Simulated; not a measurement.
# LaHg3, a composed functional: a self-consistent calculation at fixed positions

Program: an electronic-structure code (development build), plane waves with its own PAW datasets. The cell is a known structure type with other elements put in, at an estimated volume, with no exact symmetry. It was generated, and needn't be a real material.

## Input

Lengths are in Å, energies in eV and positions fractional. Keys for the starting density, mixing and convergence are left out.

```yaml
crystal:
  lattice:
    - [4.68671077, 0.05667439, -0.03119818]
    - [0.05667439, 4.67731801, -0.09909514]
    - [-0.03119818, -0.09909514, 4.7313807]
  atoms:
    - { symbol: La, position: [0.939098, 0.983179, 0.96298] }
    - { symbol: Hg, position: [0.049671, 0.446884, 0.543358] }
    - { symbol: Hg, position: [0.472824, 0.972756, 0.437781] }
    - { symbol: Hg, position: [0.588997, 0.528506, 0.867846] }
kpoints:
  mp_grid: { grid: [4, 4, 4], shift: [0.0, 0.0, 0.5] }
magnetization:
  spin_polarized: false
scf:
  occupations: { method: cold, width: 0.02 }
  lower_state_search: "off"
hamiltonian:
  pseudopotentials: { kind: paw }
  xc: { exchange: rpw86, correlation: pbe }
basis:
  ecutwfc: 420
```

## Result

- Free energy: -47990.7183 eV per cell, -11997.6796 eV per atom (its zero depends on the PAW datasets)
- Energy extrapolated to zero smearing: -47990.7180 eV per cell
- Valence electrons: 71
- k-points at the start of the run: 32
- Spin: not polarised

Electrons near each atom are the smooth valence density's integral over a sphere (radii in Å: La 1.40, Hg 1.40). The spheres may overlap, only waves up to 11 Å⁻¹ are summed, and the values aren't ionic charges.

| Atom | Electrons |
|---|---|
| La 1 | 8.30 |
| Hg 2 | 18.70 |
| Hg 3 | 18.64 |
| Hg 4 | 18.78 |

Long-wave Fourier components of the smooth valence density, as its integral over the cell times exp(-iG·r), in electrons:

| h k l | d, Å | Re | Im |
|---|---|---|---|
| 0 0 1 | 4.728 | -13.0 | 11.8 |
| 1 0 0 | 4.685 | -7.96 | 3.50 |
| 0 1 0 | 4.673 | -8.46 | 1.08 |
| 0 1 -1 | 3.396 | -4.67 | 21.8 |
| 1 0 -1 | 3.349 | 1.90 | 11.6 |
| 1 1 0 | 3.349 | -12.2 | -11.8 |
| 1 0 1 | 3.307 | -9.09 | 13.8 |
| 1 -1 0 | 3.270 | -7.25 | 4.35 |
| 0 1 1 | 3.256 | -4.35 | -12.8 |
| 1 1 -1 | 2.784 | 26.2 | -7.98 |
| 1 -1 1 | 2.716 | 30.6 | 1.78 |
| 1 1 1 | 2.684 | 32.9 | 7.81 |
| 1 -1 -1 | 2.664 | 27.8 | -18.6 |
| 0 0 2 | 2.364 | 16.6 | 12.7 |

This state isn't known to be the ground state.
